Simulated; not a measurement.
# Sr2As2Hg2S8, PBE: a self-consistent calculation at fixed positions

Program: an electronic-structure code (development build), plane waves with its own PAW datasets. The cell is a known structure type with other elements put in, then strained and with its atoms displaced. It was generated, and needn't be a real material.

## Input

Lengths are in Å, energies in eV and positions fractional. Keys for the starting density, mixing and convergence are left out.

```yaml
crystal:
  lattice:
    - [-10.735889, -0.112727, 0.110683]
    - [-0.089781, -5.304256, 3.329894]
    - [0.02199, 5.295504, 3.315725]
  atoms:
    - { symbol: Sr, position: [0.002051, 0.256959, 0.253564] }
    - { symbol: Sr, position: [0.501869, 0.247463, 0.249188] }
    - { symbol: As, position: [0.749936, 0.503433, 0.942942] }
    - { symbol: As, position: [0.253727, 0.962788, 0.528837] }
    - { symbol: Hg, position: [0.742712, 0.861105, 0.520866] }
    - { symbol: Hg, position: [0.256338, 0.525285, 0.866904] }
    - { symbol: S, position: [0.926291, 0.70241, 0.167642] }
    - { symbol: S, position: [0.076554, 0.186451, 0.720327] }
    - { symbol: S, position: [0.572743, 0.719317, 0.179143] }
    - { symbol: S, position: [0.424423, 0.191785, 0.724473] }
    - { symbol: S, position: [0.753928, 0.14188, 0.970167] }
    - { symbol: S, position: [0.251965, 0.958982, 0.145678] }
    - { symbol: S, position: [0.759693, 0.450207, 0.57442] }
    - { symbol: S, position: [0.25239, 0.544829, 0.418702] }
kpoints:
  mp_grid: { grid: [2, 3, 3], shift: [0.0, 0.5, 0.0] }
magnetization:
  spin_polarized: false
scf:
  occupations: { method: fermi_dirac }
  lower_state_search: "off"
hamiltonian:
  pseudopotentials: { kind: paw }
  xc: pbe
basis:
  ecutwfc: 420
```

## Result

- Free energy: -51652.4545 eV per cell, -3689.4610 eV per atom (its zero depends on the PAW datasets)
- Energy extrapolated to zero smearing: -51652.3526 eV per cell
- Valence electrons: 138
- k-points at the start of the run: 10
- Spin: not polarised

Electrons near each atom are the smooth valence density's integral over a sphere (radii in Å: Sr 1.40, As 1.40, Hg 1.40, S 1.32). The spheres may overlap, only waves up to 11 Å⁻¹ are summed, and the values aren't ionic charges.

| Atom | Electrons |
|---|---|
| Sr 1 | 7.95 |
| Sr 2 | 7.94 |
| As 3 | 14.14 |
| As 4 | 14.01 |
| Hg 5 | 18.48 |
| Hg 6 | 18.51 |
| S 7 | 5.19 |
| S 8 | 5.24 |
| S 9 | 5.21 |
| S 10 | 5.27 |
| S 11 | 5.27 |
| S 12 | 5.27 |
| S 13 | 5.35 |
| S 14 | 5.22 |

Long-wave Fourier components of the smooth valence density, as its integral over the cell times exp(-iG·r), in electrons:

| h k l | d, Å | Re | Im |
|---|---|---|---|
| 1 0 0 | 10.732 | -1.65 | -0.24 |
| 0 1 0 | 5.636 | -6.79 | 1.89 |
| 0 0 1 | 5.624 | -4.32 | 4.68 |
| 2 0 0 | 5.366 | -52.3 | 1.09 |
| 0 1 -1 | 5.299 | -34.8 | -0.21 |
| 1 1 0 | 5.049 | -8.95 | -2.66 |
| 1 0 1 | 4.994 | 7.39 | 0.44 |
| 1 0 -1 | 4.969 | -6.51 | 1.01 |
| 1 -1 0 | 4.932 | 6.85 | -0.64 |
| 1 1 -1 | 4.792 | 18.9 | 0.38 |
| 1 -1 1 | 4.712 | -16.4 | 0.56 |
| 2 1 0 | 3.943 | 7.76 | -28.5 |
| 2 0 1 | 3.894 | 5.95 | -26.5 |
| 2 0 -1 | 3.870 | 8.40 | 29.7 |

This state isn't known to be the ground state.
